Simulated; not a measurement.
# Ti4Zr6Ga6, r2SCAN: a self-consistent calculation at fixed positions

Program: an electronic-structure code (development build), plane waves with its own PAW datasets. The cell is strained, with displaced atoms. It was generated, and needn't be a real material.

## Input

Lengths are in Å, energies in eV and positions fractional. Keys for the starting density, mixing and convergence are left out.

```yaml
crystal:
  lattice:
    - [7.984872, 0.040865, 0.117415]
    - [-3.957046, 6.997628, -0.333376]
    - [0.081662, -0.220584, 5.767281]
  atoms:
    - { symbol: Ti, position: [0.330797, 0.663086, 0.993169] }
    - { symbol: Ti, position: [0.671603, 0.333329, 0.49741] }
    - { symbol: Ti, position: [0.654983, 0.326826, 0.01499] }
    - { symbol: Ti, position: [0.328997, 0.658436, 0.511721] }
    - { symbol: Zr, position: [0.23015, 0.002552, 0.261525] }
    - { symbol: Zr, position: [0.242878, 0.244089, 0.743912] }
    - { symbol: Zr, position: [0.002529, 0.246765, 0.254326] }
    - { symbol: Zr, position: [0.765121, 0.00336, 0.752779] }
    - { symbol: Zr, position: [0.754071, 0.757901, 0.242316] }
    - { symbol: Zr, position: [0.993252, 0.765524, 0.75995] }
    - { symbol: Ga, position: [0.603182, 0.99965, 0.252166] }
    - { symbol: Ga, position: [0.613249, 0.610343, 0.752708] }
    - { symbol: Ga, position: [0.988309, 0.601662, 0.246514] }
    - { symbol: Ga, position: [0.383532, 0.995904, 0.744845] }
    - { symbol: Ga, position: [0.392777, 0.394587, 0.251562] }
    - { symbol: Ga, position: [0.991223, 0.377089, 0.752808] }
kpoints:
  mp_grid: { grid: [3, 3, 3], shift: [0.5, 0.5, 0.5] }
magnetization:
  spin_polarized: false
scf:
  occupations: { method: fermi_dirac }
  lower_state_search: "off"
hamiltonian:
  pseudopotentials: { kind: paw }
  xc: r2scan
basis:
  ecutwfc: 500
```

## Result

- Free energy: -57937.1236 eV per cell, -3621.0702 eV per atom (its zero depends on the PAW datasets)
- Energy extrapolated to zero smearing: -57936.8608 eV per cell
- Valence electrons: 198
- k-points at the start of the run: 14
- Spin: not polarised

Electrons near each atom are the smooth valence density's integral over a sphere (radii in Å: Ti 1.40, Zr 1.40, Ga 1.40). The spheres may overlap, only waves up to 11 Å⁻¹ are summed, and the values aren't ionic charges.

| Atom | Electrons |
|---|---|
| Ti 1 | 10.61 |
| Ti 2 | 10.66 |
| Ti 3 | 10.65 |
| Ti 4 | 10.65 |
| Zr 5 | 9.87 |
| Zr 6 | 9.91 |
| Zr 7 | 9.85 |
| Zr 8 | 9.92 |
| Zr 9 | 9.89 |
| Zr 10 | 9.89 |
| Ga 11 | 12.23 |
| Ga 12 | 12.29 |
| Ga 13 | 12.24 |
| Ga 14 | 12.23 |
| Ga 15 | 12.29 |
| Ga 16 | 12.29 |

Long-wave Fourier components of the smooth valence density, as its integral over the cell times exp(-iG·r), in electrons:

| h k l | d, Å | Re | Im |
|---|---|---|---|
| 0 1 0 | 7.002 | -12.0 | -1.67 |
| 1 0 0 | 6.970 | -10.9 | 0.96 |
| 1 -1 0 | 6.900 | -9.39 | 0.10 |
| 0 0 1 | 5.752 | -0.11 | 0.08 |
| 0 1 -1 | 4.624 | 0.88 | 0.08 |
| 1 -1 1 | 4.563 | -1.42 | 0.50 |
| 1 0 -1 | 4.465 | -1.51 | 0.57 |
| 1 0 1 | 4.409 | 1.66 | 2.18 |
| 1 -1 -1 | 4.286 | 2.55 | -0.91 |
| 0 1 1 | 4.285 | -2.27 | 3.25 |
| 1 1 0 | 4.051 | -5.90 | -1.44 |
| 1 -2 0 | 4.009 | -7.52 | -3.24 |
| 2 -1 0 | 3.991 | -5.08 | -0.44 |
| 0 2 0 | 3.501 | -2.45 | 0.64 |

This state isn't known to be the ground state.
